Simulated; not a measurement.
# TeCs2Br6, a composed functional: a self-consistent calculation at fixed positions

Program: an electronic-structure code (development build), plane waves with its own PAW datasets. The cell is a known structure type with other elements put in, at an estimated volume. It was generated, and needn't be a real material.

## Input

Lengths are in Å, energies in eV and positions fractional. Keys for the starting density, mixing and convergence are left out.

```yaml
crystal:
  lattice:
    - [0.0, 5.408706, 5.408706]
    - [5.408706, 0.0, 5.408706]
    - [5.408706, 5.408706, 0.0]
  atoms:
    - { symbol: Te, position: [0.0, 0.0, 0.0] }
    - { symbol: Cs, position: [0.25, 0.25, 0.25] }
    - { symbol: Cs, position: [0.75, 0.75, 0.75] }
    - { symbol: Br, position: [0.755, 0.245, 0.245] }
    - { symbol: Br, position: [0.245, 0.755, 0.245] }
    - { symbol: Br, position: [0.245, 0.755, 0.755] }
    - { symbol: Br, position: [0.755, 0.245, 0.755] }
    - { symbol: Br, position: [0.245, 0.245, 0.755] }
    - { symbol: Br, position: [0.755, 0.755, 0.245] }
kpoints:
  mp_grid: { grid: [3, 3, 3], shift: [0.0, 0.0, 0.0] }
magnetization:
  spin_polarized: false
scf:
  occupations: { method: fermi_dirac }
  lower_state_search: "off"
hamiltonian:
  pseudopotentials: { kind: paw }
  xc: { exchange: r2scan, correlation: pbe }
basis:
  ecutwfc: 500
```

## Result

- Free energy: -35131.0899 eV per cell, -3903.4544 eV per atom (its zero depends on the PAW datasets)
- Energy extrapolated to zero smearing: -35131.0899 eV per cell
- Valence electrons: 76
- k-points at the start of the run: 4
- Spin: not polarised

Electrons near each atom are the smooth valence density's integral over a sphere (radii in Å: Te 1.40, Cs 1.40, Br 1.40). The spheres may overlap, only waves up to 11 Å⁻¹ are summed, and the values aren't ionic charges.

| Atom | Electrons |
|---|---|
| Te 1 | 13.87 |
| Cs 2 | 6.69 |
| Cs 3 | 6.69 |
| Br 4 | 6.12 |
| Br 5 | 6.12 |
| Br 6 | 6.12 |
| Br 7 | 6.12 |
| Br 8 | 6.12 |
| Br 9 | 6.12 |

Long-wave Fourier components of the smooth valence density, as its integral over the cell times exp(-iG·r), in electrons:

| h k l | d, Å | Re | Im |
|---|---|---|---|
| 0 1 0 | 6.245 | 14.7 | 0.00 |
| 1 0 0 | 6.245 | 14.7 | 0.00 |
| 1 1 1 | 6.245 | 14.7 | 0.00 |
| 0 0 1 | 6.245 | 14.7 | 0.00 |
| 0 1 1 | 5.409 | 11.5 | 0.00 |
| 1 0 1 | 5.409 | 11.5 | 0.00 |
| 1 1 0 | 5.409 | 11.5 | 0.00 |
| 1 1 2 | 3.825 | 11.5 | 0.00 |
| 1 2 1 | 3.825 | 11.5 | 0.00 |
| 1 -1 0 | 3.825 | 11.5 | 0.00 |
| 2 1 1 | 3.825 | 11.5 | 0.00 |
| 0 1 -1 | 3.825 | 11.5 | 0.00 |
| 1 0 -1 | 3.825 | 11.5 | 0.00 |
| 0 2 1 | 3.262 | 9.60 | 0.00 |

This state isn't known to be the ground state.
